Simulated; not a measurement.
# Rb2O10Cd2C2, r2SCAN: a self-consistent calculation at fixed positions

Program: an electronic-structure code (development build), plane waves with its own PAW datasets. The cell is a known structure type with other elements put in, then strained and with its atoms displaced. It was generated, and needn't be a real material.

## Input

Lengths are in Å, energies in eV and positions fractional. Keys for the starting density, mixing and convergence are left out.

```yaml
crystal:
  lattice:
    - [2.588449, 4.42435, 0.018216]
    - [-2.468422, 4.355053, 0.027845]
    - [-0.019671, 0.05433, 10.020456]
  atoms:
    - { symbol: Rb, position: [0.000373, 0.999754, 0.000585] }
    - { symbol: Rb, position: [0.999958, 0.00576, 0.500717] }
    - { symbol: O, position: [0.337584, 0.334623, 0.433137] }
    - { symbol: O, position: [0.658159, 0.669604, 0.936602] }
    - { symbol: O, position: [0.332712, 0.331003, 0.065245] }
    - { symbol: O, position: [0.66533, 0.664934, 0.56314] }
    - { symbol: Cd, position: [0.334578, 0.33821, 0.251896] }
    - { symbol: Cd, position: [0.6737, 0.660741, 0.748704] }
    - { symbol: O, position: [0.816734, 0.808398, 0.251667] }
    - { symbol: O, position: [0.191342, 0.620992, 0.748565] }
    - { symbol: O, position: [0.376957, 0.81295, 0.248598] }
    - { symbol: O, position: [0.193529, 0.185443, 0.753373] }
    - { symbol: O, position: [0.811337, 0.377488, 0.249443] }
    - { symbol: O, position: [0.61651, 0.186285, 0.751167] }
    - { symbol: C, position: [0.666483, 0.662022, 0.245962] }
    - { symbol: C, position: [0.341059, 0.331769, 0.746732] }
kpoints:
  mp_grid: { grid: [4, 4, 2], shift: [0.0, 0.5, 0.5] }
magnetization:
  spin_polarized: false
scf:
  occupations: { method: fermi_dirac }
  lower_state_search: "off"
hamiltonian:
  pseudopotentials: { kind: paw }
  xc: r2scan
basis:
  ecutwfc: 500
```

## Result

- Free energy: -29265.9681 eV per cell, -1829.1230 eV per atom (its zero depends on the PAW datasets)
- Energy extrapolated to zero smearing: -29265.6547 eV per cell
- Valence electrons: 126
- k-points at the start of the run: 16
- Spin: not polarised

Electrons near each atom are the smooth valence density's integral over a sphere (radii in Å: Rb 1.40, O 0.95, Cd 1.40, C 1.06). The spheres may overlap, only waves up to 11 Å⁻¹ are summed, and the values aren't ionic charges.

| Atom | Electrons |
|---|---|
| Rb 1 | 7.48 |
| Rb 2 | 7.48 |
| O 3 | 5.51 |
| O 4 | 5.46 |
| O 5 | 5.46 |
| O 6 | 5.48 |
| Cd 7 | 19.29 |
| Cd 8 | 19.18 |
| O 9 | 5.87 |
| O 10 | 5.96 |
| O 11 | 5.91 |
| O 12 | 5.89 |
| O 13 | 6.00 |
| O 14 | 6.02 |
| C 15 | 6.12 |
| C 16 | 6.35 |

Long-wave Fourier components of the smooth valence density, as its integral over the cell times exp(-iG·r), in electrons:

| h k l | d, Å | Re | Im |
|---|---|---|---|
| 0 0 1 | 10.020 | -0.22 | -0.18 |
| 0 0 2 | 5.010 | -44.0 | 0.03 |
| 1 0 0 | 4.434 | -17.1 | 0.04 |
| 1 1 0 | 4.388 | -16.2 | 0.20 |
| 0 1 0 | 4.330 | -17.7 | -0.25 |
| 1 0 1 | 4.057 | -17.7 | -0.09 |
| 1 0 -1 | 4.052 | 17.8 | -0.27 |
| 1 1 1 | 4.036 | 17.7 | -1.00 |
| 1 1 -1 | 4.004 | -17.7 | 0.45 |
| 0 1 1 | 3.987 | -16.6 | 0.42 |
| 0 1 -1 | 3.962 | 17.5 | -0.09 |
| 0 0 3 | 3.340 | 0.63 | -0.19 |
| 1 0 2 | 3.323 | 19.1 | -0.25 |
| 1 1 2 | 3.319 | 18.2 | -1.05 |

This state isn't known to be the ground state.
